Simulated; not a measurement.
# Pd5H5, r2SCAN: a self-consistent calculation at fixed positions

Program: an electronic-structure code (development build), plane waves with its own PAW datasets. The cell is a slab in vacuum. It was generated, and needn't be a real material.

## Input

Lengths are in Å, energies in eV and positions fractional. Keys for the starting density, mixing and convergence are left out.

```yaml
crystal:
  lattice:
    - [2.958644, 0.0, 0.0]
    - [1.425851, 2.478192, 0.0]
    - [0.0, 0.0, 27.73581739]
  atoms:
    - { symbol: Pd, position: [0.786328, 0.745869, 0.35056242] }
    - { symbol: Pd, position: [0.334864, 0.592179, 0.4335823] }
    - { symbol: Pd, position: [0.07381, 0.226754, 0.52604286] }
    - { symbol: Pd, position: [0.762407, 0.871669, 0.61319904] }
    - { symbol: Pd, position: [0.370735, 0.669354, 0.69353707] }
    - { symbol: H, position: [0.446121, 0.419506, 0.30646294] }
    - { symbol: H, position: [0.090456, 0.158116, 0.39403642] }
    - { symbol: H, position: [0.791888, 0.789947, 0.48263009] }
    - { symbol: H, position: [0.381514, 0.553288, 0.55543781] }
    - { symbol: H, position: [0.187767, 0.184435, 0.65249718] }
kpoints:
  mp_grid: { grid: [7, 7, 1], shift: [0.5, 0.5, 0.0] }
magnetization:
  spin_polarized: false
scf:
  occupations: { method: fermi_dirac }
  lower_state_search: "off"
hamiltonian:
  pseudopotentials: { kind: paw }
  xc: r2scan
efield:
  axis: 3
  dipole_correction: true
  amplitude: -0.161
basis:
  ecutwfc: 500
```

## Result

- Free energy: -35007.5234 eV per cell, -3500.7523 eV per atom (its zero depends on the PAW datasets)
- Energy extrapolated to zero smearing: -35007.4796 eV per cell
- Valence electrons: 95
- k-points at the start of the run: 25
- Spin: not polarised

Electrons near each atom are the smooth valence density's integral over a sphere (radii in Å: Pd 1.40, H 0.66). The spheres may overlap, only waves up to 11 Å⁻¹ are summed, and the values aren't ionic charges.

| Atom | Electrons |
|---|---|
| Pd 1 | 17.29 |
| Pd 2 | 17.41 |
| Pd 3 | 17.49 |
| Pd 4 | 17.39 |
| Pd 5 | 17.31 |
| H 6 | 0.54 |
| H 7 | 0.65 |
| H 8 | 0.61 |
| H 9 | 0.65 |
| H 10 | 0.67 |

Long-wave Fourier components of the smooth valence density, as the integral over the cell of the density times exp(-iG·r), in electrons:

| h k l | d, Å | Re | Im |
|---|---|---|---|
| 0 0 1 | 27.736 | -68.0 | 9.20 |
| 0 0 2 | 13.868 | 13.3 | -4.48 |
| 0 0 3 | 9.245 | 20.6 | -7.10 |
| 0 0 4 | 6.934 | -15.7 | 7.95 |
| 0 0 5 | 5.547 | -4.37 | 3.82 |
| 0 0 6 | 4.623 | 10.4 | -11.3 |
| 0 0 7 | 3.962 | -0.80 | 3.71 |
| 0 0 8 | 3.467 | -6.99 | 7.00 |
| 0 0 9 | 3.082 | 4.25 | -0.89 |
| 0 0 10 | 2.774 | 0.42 | -22.8 |
| 1 0 0 | 2.564 | -0.03 | -1.49 |
| 1 0 1 | 2.554 | 1.83 | -2.14 |
| 1 0 -1 | 2.554 | -9.47 | 6.04 |
| 1 0 2 | 2.522 | 10.3 | -6.04 |

This state isn't known to be the ground state.
